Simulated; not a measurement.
# HfCs2Se6, a composed functional: a self-consistent calculation at fixed positions

Program: an electronic-structure code (development build), plane waves with its own PAW datasets. The cell is a known structure type with other elements put in, at an estimated volume. It was generated, and needn't be a real material.

## Input

Lengths are in Å, energies in eV and positions fractional. Keys for the starting density, mixing and convergence are left out.

```yaml
crystal:
  lattice:
    - [3.713166, 6.43139, 0.0]
    - [-3.713166, 6.43139, 0.0]
    - [0.0, 0.0, 5.810902]
  atoms:
    - { symbol: Hf, position: [0.0, 0.0, 0.0] }
    - { symbol: Cs, position: [0.3333, 0.3334, 0.692] }
    - { symbol: Cs, position: [0.6667, 0.6666, 0.308] }
    - { symbol: Se, position: [0.16, 0.68, 0.198] }
    - { symbol: Se, position: [0.16, 0.16, 0.198] }
    - { symbol: Se, position: [0.68, 0.16, 0.198] }
    - { symbol: Se, position: [0.84, 0.32, 0.802] }
    - { symbol: Se, position: [0.32, 0.84, 0.802] }
    - { symbol: Se, position: [0.84, 0.84, 0.802] }
kpoints:
  mp_grid: { grid: [2, 2, 2], shift: [0, 0, 0] }
magnetization:
  spin_polarized: false
scf:
  occupations: { method: fermi_dirac }
hamiltonian:
  pseudopotentials: { kind: paw }
  xc:
    exchange: pbe
    correlation: pbe
    exx: { coeff: 0.231, omega: 0.208 }
basis:
  ecutwfc: 420
```

## Result

The hybrid ran on the mesh above. Its free energy and density were then corrected to a 3×3×3 mesh, by adding the change that a PBE run showed between the two meshes.

- Free energy: -59895.7381 eV per cell, -6655.0820 eV per atom (its zero depends on the PAW datasets)
- Valence electrons: 140
- k-points at the start of the run: 6
- Spin: not polarised

Electrons near each atom are the smooth valence density's integral over a sphere (radii in Å: Hf 1.40, Cs 1.40, Se 1.40). The spheres may overlap, only waves up to 11 Å⁻¹ are summed, and the values aren't ionic charges.

| Atom | Electrons |
|---|---|
| Hf 1 | 24.88 |
| Cs 2 | 6.73 |
| Cs 3 | 6.73 |
| Se 4 | 14.98 |
| Se 5 | 14.98 |
| Se 6 | 14.98 |
| Se 7 | 14.98 |
| Se 8 | 14.98 |
| Se 9 | 14.98 |

Long-wave Fourier components of the smooth valence density, as its integral over the cell times exp(-iG·r), in electrons:

| h k l | d, Å | Re | Im |
|---|---|---|---|
| 0 1 0 | 6.431 | 35.4 | 0.00 |
| 1 0 0 | 6.431 | 35.4 | 0.00 |
| 1 1 0 | 6.431 | 35.4 | 0.00 |
| 0 0 1 | 5.811 | 45.8 | 0.00 |
| 0 1 1 | 4.312 | 16.9 | 0.00 |
| 0 1 -1 | 4.312 | 39.3 | 0.00 |
| 1 0 1 | 4.312 | 16.9 | 0.00 |
| 1 0 -1 | 4.312 | 39.3 | 0.00 |
| 1 1 1 | 4.312 | 39.3 | 0.00 |
| 1 1 -1 | 4.312 | 16.9 | 0.00 |
| 1 -1 0 | 3.713 | 4.20 | 0.00 |
| 1 2 0 | 3.713 | 4.20 | 0.00 |
| 2 1 0 | 3.713 | 4.20 | 0.00 |
| 0 2 0 | 3.216 | -18.9 | 0.00 |

This state isn't known to be the ground state.
